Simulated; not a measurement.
# O8Rb4Li2V2, a composed functional: a self-consistent calculation at fixed positions

Program: an electronic-structure code (development build), plane waves with its own PAW datasets. The cell is strained, with displaced atoms. It was generated, and needn't be a real material.

## Input

Lengths are in Å, energies in eV and positions fractional. Keys for the starting density, mixing and convergence are left out.

```yaml
crystal:
  lattice:
    - [5.749586, 0.041798, 0.019781]
    - [2.833198, -5.676703, 0.007356]
    - [-0.026693, -0.003437, -7.748539]
  atoms:
    - { symbol: O, position: [0.126931, 0.274894, 0.71409] }
    - { symbol: O, position: [0.90843, 0.721002, 0.216068] }
    - { symbol: O, position: [0.621269, 0.301914, 0.744676] }
    - { symbol: O, position: [0.421636, 0.711313, 0.233573] }
    - { symbol: Rb, position: [0.395138, 0.200439, 0.025502] }
    - { symbol: Rb, position: [0.611085, 0.789764, 0.55731] }
    - { symbol: O, position: [0.369027, 0.25603, 0.416731] }
    - { symbol: O, position: [0.600694, 0.750961, 0.906467] }
    - { symbol: Li, position: [0.811495, 0.395153, 0.836607] }
    - { symbol: Li, position: [0.163878, 0.615717, 0.343593] }
    - { symbol: O, position: [0.191923, 0.661086, 0.570208] }
    - { symbol: O, position: [0.830781, 0.328141, 0.05593] }
    - { symbol: Rb, position: [0.938736, 0.137602, 0.385306] }
    - { symbol: Rb, position: [0.052095, 0.906388, 0.916281] }
    - { symbol: V, position: [0.311732, 0.374726, 0.611931] }
    - { symbol: V, position: [0.695837, 0.622481, 0.110827] }
kpoints:
  mp_grid: { grid: [4, 3, 3], shift: [0.5, 0.0, 0.5] }
magnetization:
  spin_polarized: false
scf:
  occupations: { method: fermi_dirac }
  lower_state_search: "off"
hamiltonian:
  pseudopotentials: { kind: paw }
  xc:
    exchange: { pbe: { weight: 1.0, kappa: 0.563, mu: 0.1196 } }
    correlation: lyp
basis:
  ecutwfc: 420
```

## Result

- Free energy: -23476.2739 eV per cell, -1467.2671 eV per atom (its zero depends on the PAW datasets)
- Energy extrapolated to zero smearing: -23476.2739 eV per cell
- Valence electrons: 116
- k-points at the start of the run: 18
- Spin: not polarised

Electrons near each atom are the smooth valence density's integral over a sphere (radii in Å: O 0.95, Rb 1.40, Li 1.40, V 1.40). The spheres may overlap, only waves up to 11 Å⁻¹ are summed, and the values aren't ionic charges.

| Atom | Electrons |
|---|---|
| O 1 | 5.74 |
| O 2 | 5.68 |
| O 3 | 5.63 |
| O 4 | 5.66 |
| Rb 5 | 7.50 |
| Rb 6 | 7.48 |
| O 7 | 5.72 |
| O 8 | 5.65 |
| Li 9 | 5.21 |
| Li 10 | 4.69 |
| O 11 | 5.75 |
| O 12 | 5.72 |
| Rb 13 | 7.47 |
| Rb 14 | 7.49 |
| V 15 | 14.97 |
| V 16 | 14.46 |

Long-wave Fourier components of the smooth valence density, as its integral over the cell times exp(-iG·r), in electrons:

| h k l | d, Å | Re | Im |
|---|---|---|---|
| 0 0 1 | 7.748 | 1.60 | 1.28 |
| 0 1 0 | 5.697 | -16.3 | -1.43 |
| 1 0 0 | 5.163 | -7.43 | 0.10 |
| 1 1 0 | 5.103 | -6.56 | -2.73 |
| 0 1 1 | 4.592 | 17.5 | 7.65 |
| 0 1 -1 | 4.588 | -13.4 | 8.57 |
| 1 0 -1 | 4.310 | -8.95 | 24.8 |
| 1 0 1 | 4.284 | 9.95 | 19.1 |
| 1 1 -1 | 4.273 | 8.92 | -20.2 |
| 1 1 1 | 4.250 | -6.18 | -20.3 |
| 0 0 2 | 3.874 | 6.25 | -13.9 |
| 0 1 2 | 3.205 | 7.44 | 17.5 |
| 0 1 -2 | 3.202 | 1.19 | -19.6 |
| 1 -1 0 | 3.190 | 18.0 | 1.03 |

This state isn't known to be the ground state.
